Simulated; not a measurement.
# Se10La4, a composed functional: a self-consistent calculation at fixed positions

Program: an electronic-structure code (development build), plane waves with its own PAW datasets. The cell is a known structure type with other elements put in, at an estimated volume, with no exact symmetry. It was generated, and needn't be a real material.

## Input

Lengths are in Å, energies in eV and positions fractional. Keys for the starting density, mixing and convergence are left out.

```yaml
crystal:
  lattice:
    - [7.68004756, 0.11045589, 0.13808631]
    - [0.05947617, 4.16589805, -0.07878224]
    - [-0.1299715, -0.25403406, 13.08087484]
  atoms:
    - { symbol: Se, position: [0.350797, 0.243631, 0.883369] }
    - { symbol: Se, position: [0.655021, 0.754961, 0.116264] }
    - { symbol: Se, position: [0.853469, 0.247009, 0.929701] }
    - { symbol: Se, position: [0.147899, 0.748597, 0.073521] }
    - { symbol: La, position: [0.920494, 0.24684, 0.158877] }
    - { symbol: La, position: [0.080868, 0.762893, 0.838724] }
    - { symbol: La, position: [0.430916, 0.231022, 0.662285] }
    - { symbol: La, position: [0.575989, 0.75229, 0.336156] }
    - { symbol: Se, position: [0.323147, 0.250414, 0.268153] }
    - { symbol: Se, position: [0.679572, 0.752548, 0.734219] }
    - { symbol: Se, position: [0.045902, 0.247834, 0.673419] }
    - { symbol: Se, position: [0.966102, 0.755324, 0.325859] }
    - { symbol: Se, position: [0.682947, 0.26306, 0.483765] }
    - { symbol: Se, position: [0.322959, 0.754706, 0.504483] }
kpoints:
  mp_grid: { grid: [3, 4, 2], shift: [0.5, 0.5, 0.0] }
magnetization:
  spin_polarized: false
scf:
  occupations: { method: fermi_dirac, width: 0.0134 }
  lower_state_search: "off"
hamiltonian:
  pseudopotentials: { kind: paw }
  xc: { exchange: b88, correlation: pbe }
basis:
  ecutwfc: 420
```

## Result

- Free energy: -79913.5675 eV per cell, -5708.1120 eV per atom (its zero depends on the PAW datasets)
- Energy extrapolated to zero smearing: -79913.5595 eV per cell
- Valence electrons: 204
- k-points at the start of the run: 12
- Spin: not polarised

Electrons near each atom are the smooth valence density's integral over a sphere (radii in Å: Se 1.40, La 1.40). The spheres may overlap, only waves up to 11 Å⁻¹ are summed, and the values aren't ionic charges.

| Atom | Electrons |
|---|---|
| Se 1 | 14.91 |
| Se 2 | 14.93 |
| Se 3 | 14.86 |
| Se 4 | 14.85 |
| La 5 | 8.25 |
| La 6 | 8.24 |
| La 7 | 8.24 |
| La 8 | 8.26 |
| Se 9 | 14.80 |
| Se 10 | 14.82 |
| Se 11 | 14.90 |
| Se 12 | 14.86 |
| Se 13 | 14.87 |
| Se 14 | 14.87 |

Long-wave Fourier components of the smooth valence density, as its integral over the cell times exp(-iG·r), in electrons:

| h k l | d, Å | Re | Im |
|---|---|---|---|
| 0 0 1 | 13.074 | 2.82 | -1.38 |
| 1 0 0 | 7.679 | 3.55 | -0.21 |
| 1 0 1 | 6.647 | 21.2 | 0.57 |
| 1 0 -1 | 6.596 | 18.8 | 0.79 |
| 0 0 2 | 6.537 | -10.3 | 1.94 |
| 1 0 2 | 4.999 | -3.86 | -0.72 |
| 1 0 -2 | 4.956 | -8.38 | 2.05 |
| 0 0 3 | 4.358 | -1.09 | -3.21 |
| 0 1 0 | 4.162 | 2.65 | 0.06 |
| 0 1 -1 | 4.011 | -23.0 | -1.22 |
| 0 1 1 | 3.922 | 24.9 | 1.17 |
| 2 0 0 | 3.839 | -11.5 | -0.81 |
| 1 0 3 | 3.805 | 45.5 | 0.21 |
| 1 0 -3 | 3.776 | -0.26 | -0.82 |

This state isn't known to be the ground state.
